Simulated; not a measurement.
# CsVO3, ωPBEh: a self-consistent calculation at fixed positions

Program: an electronic-structure code (development build), plane waves with its own PAW datasets. The cell is a known structure type with other elements put in, at an estimated volume. It was generated, and needn't be a real material.

## Input

Lengths are in Å, energies in eV and positions fractional. Keys for the starting density, mixing and convergence are left out.

```yaml
crystal:
  lattice:
    - [-4.04472148, 0.0, 0.0]
    - [0.0, -2.94995152, 2.97104896]
    - [0.0, 2.94995152, 2.97104896]
  atoms:
    - { symbol: Cs, position: [0.0, 0.0, 0.0] }
    - { symbol: V, position: [0.5, 0.5206, 0.5206], spin: 2.0 }
    - { symbol: O, position: [0.0, 0.4644, 0.4644] }
    - { symbol: O, position: [0.5, 0.9632, 0.4906] }
    - { symbol: O, position: [0.5, 0.4906, 0.9632] }
kpoints:
  mp_grid: { grid: [3, 3, 3], shift: [0, 0, 0] }
magnetization:
  spin_polarized: true
scf:
  occupations: { method: fermi_dirac }
hamiltonian:
  pseudopotentials: { kind: paw }
  xc: wpbeh
basis:
  ecutwfc: 420
```

## Result

The hybrid ran on the mesh above. Its free energy and density were then corrected to a 5×4×4 mesh, by adding the change that a PBE run showed between the two meshes.

- Free energy: -10286.8232 eV per cell, -2057.3646 eV per atom (its zero depends on the PAW datasets)
- Valence electrons: 40
- k-points at the start of the run: 8
- Spin: collinear, with every site's spin moment under 0.01 μB

Electrons near each atom are the smooth valence density's integral over a sphere (radii in Å: Cs 1.40, V 1.40, O 0.95). The spheres may overlap, only waves up to 11 Å⁻¹ are summed, and the values aren't ionic charges.

| Atom | Electrons |
|---|---|
| Cs 1 | 6.80 |
| V 2 | 12.53 |
| O 3 | 5.60 |
| O 4 | 5.60 |
| O 5 | 5.60 |

Long-wave Fourier components of the smooth valence density, as its integral over the cell times exp(-iG·r), in electrons:

| h k l | d, Å | Re | Im |
|---|---|---|---|
| 0 0 1 | 4.187 | -9.84 | 1.06 |
| 0 1 0 | 4.187 | -9.84 | 1.06 |
| 1 0 0 | 4.045 | -9.80 | 0.00 |
| 0 1 1 | 2.971 | 6.16 | -2.80 |
| 0 1 -1 | 2.950 | 6.53 | 0.00 |
| 1 0 1 | 2.909 | 6.38 | -2.81 |
| 1 0 -1 | 2.909 | 6.38 | 2.81 |
| 1 1 0 | 2.909 | 6.38 | -2.81 |
| 1 -1 0 | 2.909 | 6.38 | 2.81 |
| 1 1 1 | 2.394 | 5.57 | 5.59 |
| 1 -1 -1 | 2.394 | 5.57 | -5.59 |
| 1 1 -1 | 2.383 | 5.88 | 0.00 |
| 1 -1 1 | 2.383 | 5.88 | 0.00 |
| 0 0 2 | 2.093 | 15.3 | 1.70 |

This state isn't known to be the ground state. A hybrid can settle in a wrong state on a partly filled d or f shell, so these values are doubtful.
